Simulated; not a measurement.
# O8Au2N4Na2, RPBE: a self-consistent calculation at fixed positions

Program: an electronic-structure code (development build), plane waves with its own PAW datasets. The cell is a known structure type with other elements put in, at an estimated volume. It was generated, and needn't be a real material.

## Input

Lengths are in Å, energies in eV and positions fractional. Keys for the starting density, mixing and convergence are left out.

```yaml
crystal:
  lattice:
    - [-3.957807, 5.434907, 0.0]
    - [3.957807, 0.0, 5.35975]
    - [3.957807, 5.434907, 0.0]
  atoms:
    - { symbol: O, position: [0.9113, 0.0852, 0.4075] }
    - { symbol: O, position: [0.1739, 0.0852, 0.5073] }
    - { symbol: O, position: [0.5073, 0.9148, 0.1739] }
    - { symbol: O, position: [0.4075, 0.9148, 0.9113] }
    - { symbol: Au, position: [0.25, 0.5, 0.25] }
    - { symbol: "N", position: [0.5187, 0.0374, 0.9813] }
    - { symbol: "N", position: [0.9813, 0.9626, 0.5187] }
    - { symbol: Na, position: [0.75, 0.5, 0.75] }
    - { symbol: O, position: [0.7952, 0.471, 0.3964] }
    - { symbol: O, position: [0.6758, 0.471, 0.1326] }
    - { symbol: O, position: [0.1326, 0.529, 0.6758] }
    - { symbol: O, position: [0.3964, 0.529, 0.7952] }
    - { symbol: Na, position: [0.5, 0.0, 0.5] }
    - { symbol: Au, position: [0.0, 0.0, 0.0] }
    - { symbol: "N", position: [0.7941, 0.5882, 0.2059] }
    - { symbol: "N", position: [0.2059, 0.4118, 0.7941] }
kpoints:
  mp_grid: { grid: [4, 4, 4], shift: [0.0, 0.0, 0.0] }
magnetization:
  spin_polarized: false
scf:
  occupations: { method: methfessel_paxton, width: 0.0418 }
  lower_state_search: "off"
hamiltonian:
  pseudopotentials: { kind: paw }
  xc: rpbe
basis:
  ecutwfc: 420
```

## Result

- Free energy: -35388.4026 eV per cell, -2211.7752 eV per atom (its zero depends on the PAW datasets)
- Energy extrapolated to zero smearing: -35388.4026 eV per cell
- Valence electrons: 124
- k-points at the start of the run: 18
- Spin: not polarised

Electrons near each atom are the smooth valence density's integral over a sphere (radii in Å: O 0.95, Au 1.40, N 1.02, Na 1.40). The spheres may overlap, only waves up to 11 Å⁻¹ are summed, and the values aren't ionic charges.

| Atom | Electrons |
|---|---|
| O 1 | 6.00 |
| O 2 | 6.00 |
| O 3 | 6.00 |
| O 4 | 6.00 |
| Au 5 | 17.62 |
| N 6 | 6.23 |
| N 7 | 6.23 |
| Na 8 | 8.33 |
| O 9 | 5.96 |
| O 10 | 5.96 |
| O 11 | 5.96 |
| O 12 | 5.96 |
| Na 13 | 8.24 |
| Au 14 | 17.75 |
| N 15 | 6.06 |
| N 16 | 6.06 |

Long-wave Fourier components of the smooth valence density, as its integral over the cell times exp(-iG·r), in electrons:

| h k l | d, Å | Re | Im |
|---|---|---|---|
| 0 0 1 | 5.494 | 6.14 | -9.19 |
| 0 1 1 | 5.494 | 6.14 | 9.19 |
| 1 0 0 | 5.494 | 6.14 | -9.19 |
| 1 -1 0 | 5.494 | 6.14 | 9.19 |
| 1 0 1 | 5.435 | -1.43 | 0.00 |
| 0 1 0 | 5.360 | -1.64 | 0.00 |
| 1 -1 -1 | 3.958 | 0.49 | 0.00 |
| 1 1 1 | 3.816 | 15.4 | 0.00 |
| 1 -1 1 | 3.816 | 15.4 | 0.00 |
| 0 1 2 | 3.199 | 64.0 | 0.00 |
| 2 -1 0 | 3.199 | 64.0 | 0.00 |
| 1 0 -1 | 3.184 | -3.11 | 0.00 |
| 1 -2 -1 | 3.184 | -3.11 | 0.00 |
| 1 0 2 | 3.149 | 12.0 | 7.90 |

This state isn't known to be the ground state.
